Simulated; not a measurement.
# Re12Sc, PBE: a self-consistent calculation at fixed positions

Program: an electronic-structure code (development build), plane waves with its own PAW datasets. The system is an isolated atom, molecule or cluster in a periodic box.

## Input

Lengths are in Å, energies in eV and positions fractional. Keys for the starting density, mixing and convergence are left out.

```yaml
crystal:
  lattice:
    - [13.312517, 0.0, 0.0]
    - [0.0, 13.312517, 0.0]
    - [0.0, 0.0, 13.312517]
  atoms:
    - { symbol: Re, position: [0.40490805, 0.334833719, 0.616199191] }
    - { symbol: Re, position: [0.595130071, 0.334833719, 0.616199191] }
    - { symbol: Re, position: [0.309415833, 0.389966177, 0.460852679] }
    - { symbol: Sc, position: [0.5, 0.5, 0.5] }
    - { symbol: Re, position: [0.50001906, 0.609835742, 0.305506167] }
    - { symbol: Re, position: [0.40490805, 0.445098636, 0.305506167] }
    - { symbol: Re, position: [0.309415833, 0.500231094, 0.616199191] }
    - { symbol: Re, position: [0.595130071, 0.445098636, 0.305506167] }
    - { symbol: Re, position: [0.404526843, 0.6649682, 0.616199191] }
    - { symbol: Re, position: [0.690622288, 0.389966177, 0.460852679] }
    - { symbol: Re, position: [0.595511277, 0.6649682, 0.616199191] }
    - { symbol: Re, position: [0.690622288, 0.500231094, 0.616199191] }
    - { symbol: Re, position: [0.50001906, 0.720100659, 0.460852679] }
kpoints:
  mp_grid: { grid: [1, 1, 1], shift: [0.0, 0.0, 0.0] }
magnetization:
  spin_polarized: false
scf:
  occupations: { method: fermi_dirac }
  lower_state_search: "off"
hamiltonian:
  pseudopotentials: { kind: paw }
  xc: pbe
total_charge: -1
basis:
  ecutwfc: 420
```

## Result

- Free energy: -132509.0562 eV per cell, -10193.0043 eV per atom (its zero depends on the PAW datasets)
- Energy extrapolated to zero smearing: -132508.2249 eV per cell
- Valence electrons: 192
- k-points at the start of the run: 1
- Spin: not polarised

Electrons near each atom are the smooth valence density's integral over a sphere (radii in Å: Re 1.40, Sc 1.40). The spheres may overlap, only waves up to 11 Å⁻¹ are summed, and the values aren't ionic charges.

| Atom | Electrons |
|---|---|
| Re 1 | 13.54 |
| Re 2 | 13.54 |
| Re 3 | 13.54 |
| Sc 4 | 9.64 |
| Re 5 | 13.55 |
| Re 6 | 13.55 |
| Re 7 | 13.54 |
| Re 8 | 13.55 |
| Re 9 | 13.54 |
| Re 10 | 13.55 |
| Re 11 | 13.54 |
| Re 12 | 13.54 |
| Re 13 | 13.54 |

Long-wave Fourier components of the smooth valence density, as its integral over the cell times exp(-iG·r), in electrons:

| h k l | d, Å | Re | Im |
|---|---|---|---|
| 0 0 1 | 13.312 | -133 | 6.54 |
| 0 1 0 | 13.312 | -133 | -4.78 |
| 1 0 0 | 13.312 | -133 | 0.01 |
| 0 1 1 | 9.413 | 87.1 | 7.25 |
| 0 1 -1 | 9.413 | 90.1 | 1.02 |
| 1 0 1 | 9.413 | 88.6 | 3.12 |
| 1 0 -1 | 9.413 | 88.6 | -3.14 |
| 1 1 0 | 9.413 | 87.2 | -8.27 |
| 1 -1 0 | 9.413 | 87.2 | 8.25 |
| 1 1 1 | 7.686 | -57.5 | -3.16 |
| 1 1 -1 | 7.686 | -52.3 | 17.3 |
| 1 -1 1 | 7.686 | -52.3 | -17.3 |
| 1 -1 -1 | 7.686 | -57.5 | 3.17 |
| 0 0 2 | 6.656 | 23.1 | -34.1 |

This state isn't known to be the ground state.
